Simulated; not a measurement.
# Cu2As2Fe2, PBE: a self-consistent calculation at fixed positions

Program: an electronic-structure code (development build), plane waves with its own PAW datasets. The cell is a known structure type with other elements put in, then strained and with its atoms displaced. It was generated, and needn't be a real material.

## Input

Lengths are in Å, energies in eV and positions fractional. Keys for the starting density, mixing and convergence are left out.

```yaml
crystal:
  lattice:
    - [3.75022, 0.027489, -0.039878]
    - [0.027489, 3.688443, -0.020887]
    - [-0.062803, -0.032893, 5.768677]
  atoms:
    - { symbol: Cu, position: [0.040265, 0.999252, 0.981829] }
    - { symbol: Cu, position: [0.502631, 0.522305, 0.007361] }
    - { symbol: As, position: [0.452063, 0.959837, 0.653534] }
    - { symbol: As, position: [0.979445, 0.496269, 0.35781] }
    - { symbol: Fe, position: [0.543925, 0.971096, 0.248193] }
    - { symbol: Fe, position: [0.048006, 0.500194, 0.753488] }
kpoints:
  mp_grid: { grid: [5, 5, 3], shift: [0.0, 0.0, 0.0] }
magnetization:
  spin_polarized: false
scf:
  occupations: { method: fermi_dirac, width: 0.0965 }
  lower_state_search: "off"
hamiltonian:
  pseudopotentials: { kind: paw }
  xc: pbe
basis:
  ecutwfc: 420
```

## Result

- Free energy: -31920.3574 eV per cell, -5320.0596 eV per atom (its zero depends on the PAW datasets)
- Energy extrapolated to zero smearing: -31920.2466 eV per cell
- Valence electrons: 100
- k-points at the start of the run: 38
- Spin: not polarised

Electrons near each atom are the smooth valence density's integral over a sphere (radii in Å: Cu 1.40, As 1.40, Fe 1.40). The spheres may overlap, only waves up to 11 Å⁻¹ are summed, and the values aren't ionic charges.

| Atom | Electrons |
|---|---|
| Cu 1 | 19.10 |
| Cu 2 | 19.16 |
| As 3 | 14.21 |
| As 4 | 14.13 |
| Fe 5 | 16.07 |
| Fe 6 | 16.28 |

Long-wave Fourier components of the smooth valence density, as its integral over the cell times exp(-iG·r), in electrons:

| h k l | d, Å | Re | Im |
|---|---|---|---|
| 0 0 1 | 5.767 | 19.5 | 1.75 |
| 1 0 0 | 3.749 | -0.17 | -5.95 |
| 0 1 0 | 3.688 | -0.42 | 7.18 |
| 1 0 -1 | 3.175 | -12.1 | -11.5 |
| 0 1 -1 | 3.123 | 0.81 | 5.63 |
| 1 0 1 | 3.113 | 9.49 | 6.24 |
| 0 1 1 | 3.091 | 0.62 | -3.90 |
| 0 0 2 | 2.884 | 0.25 | 2.53 |
| 1 1 0 | 2.649 | -10.8 | -7.50 |
| 1 -1 0 | 2.610 | -10.9 | 4.63 |
| 1 1 -1 | 2.428 | 33.6 | -3.65 |
| 1 1 1 | 2.386 | 34.9 | 0.09 |
| 1 -1 -1 | 2.384 | 33.3 | -0.62 |
| 1 -1 1 | 2.372 | 36.2 | -0.93 |

This state isn't known to be the ground state.
